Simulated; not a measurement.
# Ge2Be2P4, HSE06: a self-consistent calculation at fixed positions

Program: an electronic-structure code (development build), plane waves with its own PAW datasets. The cell is a known structure type with other elements put in, at an estimated volume. It was generated, and needn't be a real material.

## Input

Lengths are in Å, energies in eV and positions fractional. Keys for the starting density, mixing and convergence are left out.

```yaml
crystal:
  lattice:
    - [0.0, 5.301539, 0.0]
    - [5.301539, 0.0, 0.0]
    - [2.650769, 2.650769, -5.223861]
  atoms:
    - { symbol: Ge, position: [0.5, 0.5, 0.0] }
    - { symbol: Ge, position: [0.25, 0.75, 0.5] }
    - { symbol: Be, position: [0.0, 0.0, 0.0] }
    - { symbol: Be, position: [0.75, 0.25, 0.5] }
    - { symbol: P, position: [0.375, 0.389, 0.75] }
    - { symbol: P, position: [0.611, 0.125, 0.25] }
    - { symbol: P, position: [0.875, 0.861, 0.75] }
    - { symbol: P, position: [0.139, 0.625, 0.25] }
kpoints:
  mp_grid: { grid: [2, 2, 2], shift: [0, 0, 0] }
magnetization:
  spin_polarized: false
scf:
  occupations: { method: fermi_dirac }
hamiltonian:
  pseudopotentials: { kind: paw }
  xc: hse06
basis:
  ecutwfc: 420
```

## Result

The hybrid ran on the mesh above. Its free energy and density were then corrected to a 4×4×4 mesh, by adding the change that a PBE run showed between the two meshes.

- Free energy: -11803.6747 eV per cell, -1475.4593 eV per atom (its zero depends on the PAW datasets)
- Valence electrons: 52
- k-points at the start of the run: 4
- Spin: not polarised

Electrons near each atom are the smooth valence density's integral over a sphere (radii in Å: Ge 1.40, Be 1.31, P 1.39). The spheres may overlap, only waves up to 11 Å⁻¹ are summed, and the values aren't ionic charges.

| Atom | Electrons |
|---|---|
| Ge 1 | 13.55 |
| Ge 2 | 13.55 |
| Be 3 | 1.79 |
| Be 4 | 1.79 |
| P 5 | 4.73 |
| P 6 | 4.73 |
| P 7 | 4.73 |
| P 8 | 4.73 |

Long-wave Fourier components of the smooth valence density, as its integral over the cell times exp(-iG·r), in electrons:

| h k l | d, Å | Re | Im |
|---|---|---|---|
| 1 0 1 | 4.728 | -10.9 | 10.9 |
| 0 1 0 | 4.728 | -10.9 | 10.9 |
| 0 1 1 | 4.728 | -10.9 | -10.9 |
| 1 0 0 | 4.728 | -10.9 | -10.9 |
| 1 -1 1 | 3.046 | 20.6 | 7.50 |
| 1 -1 -1 | 3.046 | 20.6 | -7.50 |
| 1 1 0 | 3.046 | 20.6 | 7.50 |
| 1 1 2 | 3.046 | 20.6 | -7.50 |
| 0 1 2 | 2.911 | -8.72 | 8.72 |
| 0 1 -1 | 2.911 | -8.72 | -8.72 |
| 1 0 2 | 2.911 | -8.72 | -8.72 |
| 1 0 -1 | 2.911 | -8.72 | 8.72 |
| 0 2 1 | 2.651 | 13.4 | 0.00 |
| 2 0 1 | 2.651 | 13.4 | 0.00 |

This state isn't known to be the ground state.
